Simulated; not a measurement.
# VTe, PBEsol +U: a self-consistent calculation at fixed positions

Program: an electronic-structure code (development build), plane waves with its own PAW datasets. The cell is a known structure type with other elements put in, at an estimated volume. It was generated, and needn't be a real material.

## Input

Lengths are in Å, energies in eV and positions fractional. Keys for the starting density, mixing and convergence are left out.

```yaml
crystal:
  lattice:
    - [0.0, 2.88069046, 2.88069046]
    - [2.88069046, 0.0, 2.88069046]
    - [2.88069046, 2.88069046, 0.0]
  atoms:
    - { symbol: V, position: [0.0, 0.0, 0.0], spin: 3.0 }
    - { symbol: Te, position: [0.5, 0.5, 0.5] }
kpoints:
  mp_grid: { grid: [5, 5, 5], shift: [0.0, 0.0, 0.0] }
magnetization:
  spin_polarized: true
scf:
  occupations: { method: fermi_dirac }
hamiltonian:
  pseudopotentials: { kind: paw }
  xc: pbesol
  hubbard:
    projectors: all-electron-ortho-atomic
    sites: [{ species: V, l: d, u_eff: 6.11 }]
basis:
  ecutwfc: 420
```

## Result

- Free energy: -9784.3482 eV per cell, -4892.1741 eV per atom (its zero depends on the PAW datasets)
- Energy extrapolated to zero smearing: -9784.3482 eV per cell
- Valence electrons: 29
- k-points at the start of the run: 10
- Spin: collinear
- Total spin moment of the cell: about 3.0 μB

Electrons near each atom are the smooth valence density's integral over a sphere (radii in Å: V 1.40, Te 1.40). The spheres may overlap, only waves up to 11 Å⁻¹ are summed, and the values aren't ionic charges. The spin moments are the program's own, from other spheres that don't overlap.

| Atom | Electrons | Spin moment, μB |
|---|---|---|
| V 1 | 11.75 | 2.74 |
| Te 2 | 14.34 | -0.08 |

Eigenvalues of the Hubbard occupation matrices (spin up; spin down):

- V 1 3d: 0.17 0.17 0.99 0.99 0.99; 0.02 0.02 0.02 0.10 0.10

Long-wave Fourier components of the smooth valence density, as the integral over the cell of the density times exp(-iG·r), in electrons:

| h k l | d, Å | Re | Im |
|---|---|---|---|
| 0 0 1 | 3.326 | -1.41 | 0.00 |
| 0 1 0 | 3.326 | -1.41 | 0.00 |
| 1 0 0 | 3.326 | -1.41 | 0.00 |
| 1 1 1 | 3.326 | -1.41 | 0.00 |
| 0 1 1 | 2.881 | 17.1 | 0.00 |
| 1 0 1 | 2.881 | 17.1 | 0.00 |
| 1 1 0 | 2.881 | 17.1 | 0.00 |
| 1 2 1 | 2.037 | 12.0 | 0.00 |
| 2 1 1 | 2.037 | 12.0 | 0.00 |
| 0 1 -1 | 2.037 | 12.0 | 0.00 |
| 1 0 -1 | 2.037 | 12.0 | 0.00 |
| 1 1 2 | 2.037 | 12.0 | 0.00 |
| 1 -1 0 | 2.037 | 12.0 | 0.00 |
| 0 0 2 | 1.663 | 9.11 | 0.00 |

This state isn't known to be the ground state.
